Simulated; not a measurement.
# Ag2F6Hg2, PBE: a self-consistent calculation at fixed positions

Program: an electronic-structure code (development build), plane waves with its own PAW datasets. The cell is a known structure type with other elements put in, then strained and with its atoms displaced. It was generated, and needn't be a real material.

## Input

Lengths are in Å, energies in eV and positions fractional. Keys for the starting density, mixing and convergence are left out.

```yaml
crystal:
  lattice:
    - [-3.02788, 2.982045, 4.050297]
    - [2.978887, -2.973386, 4.007023]
    - [3.027997, 2.973503, -4.043797]
  atoms:
    - { symbol: Ag, position: [0.501337, 0.997987, 0.499773] }
    - { symbol: Ag, position: [0.993212, 0.497616, 0.495836] }
    - { symbol: F, position: [0.758437, 0.25342, 0.50521] }
    - { symbol: F, position: [0.24974, 0.746025, 0.497368] }
    - { symbol: Hg, position: [0.242073, 0.244723, 0.989688] }
    - { symbol: Hg, position: [0.751013, 0.762237, 0.00971] }
    - { symbol: F, position: [0.724004, 0.23124, 0.961893] }
    - { symbol: F, position: [0.231601, 0.269498, 0.498868] }
    - { symbol: F, position: [0.267661, 0.775185, 0.039346] }
    - { symbol: F, position: [0.769789, 0.733141, 0.497042] }
kpoints:
  mp_grid: { grid: [4, 4, 4], shift: [0.5, 0.0, 0.5] }
magnetization:
  spin_polarized: false
scf:
  occupations: { method: fermi_dirac }
  lower_state_search: "off"
hamiltonian:
  pseudopotentials: { kind: paw }
  xc: pbe
basis:
  ecutwfc: 420
```

## Result

- Free energy: -47649.9313 eV per cell, -4764.9931 eV per atom (its zero depends on the PAW datasets)
- Energy extrapolated to zero smearing: -47649.8305 eV per cell
- Valence electrons: 120
- k-points at the start of the run: 32
- Spin: not polarised

Electrons near each atom are the smooth valence density's integral over a sphere (radii in Å: Ag 1.40, F 0.96, Hg 1.40). The spheres may overlap, only waves up to 11 Å⁻¹ are summed, and the values aren't ionic charges.

| Atom | Electrons |
|---|---|
| Ag 1 | 18.45 |
| Ag 2 | 18.49 |
| F 3 | 6.71 |
| F 4 | 6.70 |
| Hg 5 | 18.33 |
| Hg 6 | 18.33 |
| F 7 | 6.68 |
| F 8 | 6.67 |
| F 9 | 6.68 |
| F 10 | 6.69 |

Long-wave Fourier components of the smooth valence density, as its integral over the cell times exp(-iG·r), in electrons:

| h k l | d, Å | Re | Im |
|---|---|---|---|
| 1 0 -1 | 4.844 | -1.41 | -0.36 |
| 1 0 0 | 4.794 | 1.02 | 0.75 |
| 0 1 0 | 4.788 | 1.80 | -0.10 |
| 0 1 -1 | 4.784 | -0.24 | -0.35 |
| 0 0 1 | 4.229 | -11.9 | -0.46 |
| 1 -1 0 | 4.229 | -11.9 | 1.06 |
| 1 1 -1 | 4.028 | 11.5 | 0.57 |
| 1 -1 -1 | 3.003 | 39.7 | 0.13 |
| 1 -1 1 | 2.978 | 39.4 | 0.54 |
| 2 0 -1 | 2.932 | -38.7 | -2.82 |
| 1 1 -2 | 2.927 | -38.6 | 0.49 |
| 1 1 0 | 2.907 | -38.4 | -0.81 |
| 0 2 -1 | 2.902 | -38.3 | 0.98 |
| 2 -1 -1 | 2.553 | -5.71 | 0.71 |

This state isn't known to be the ground state.
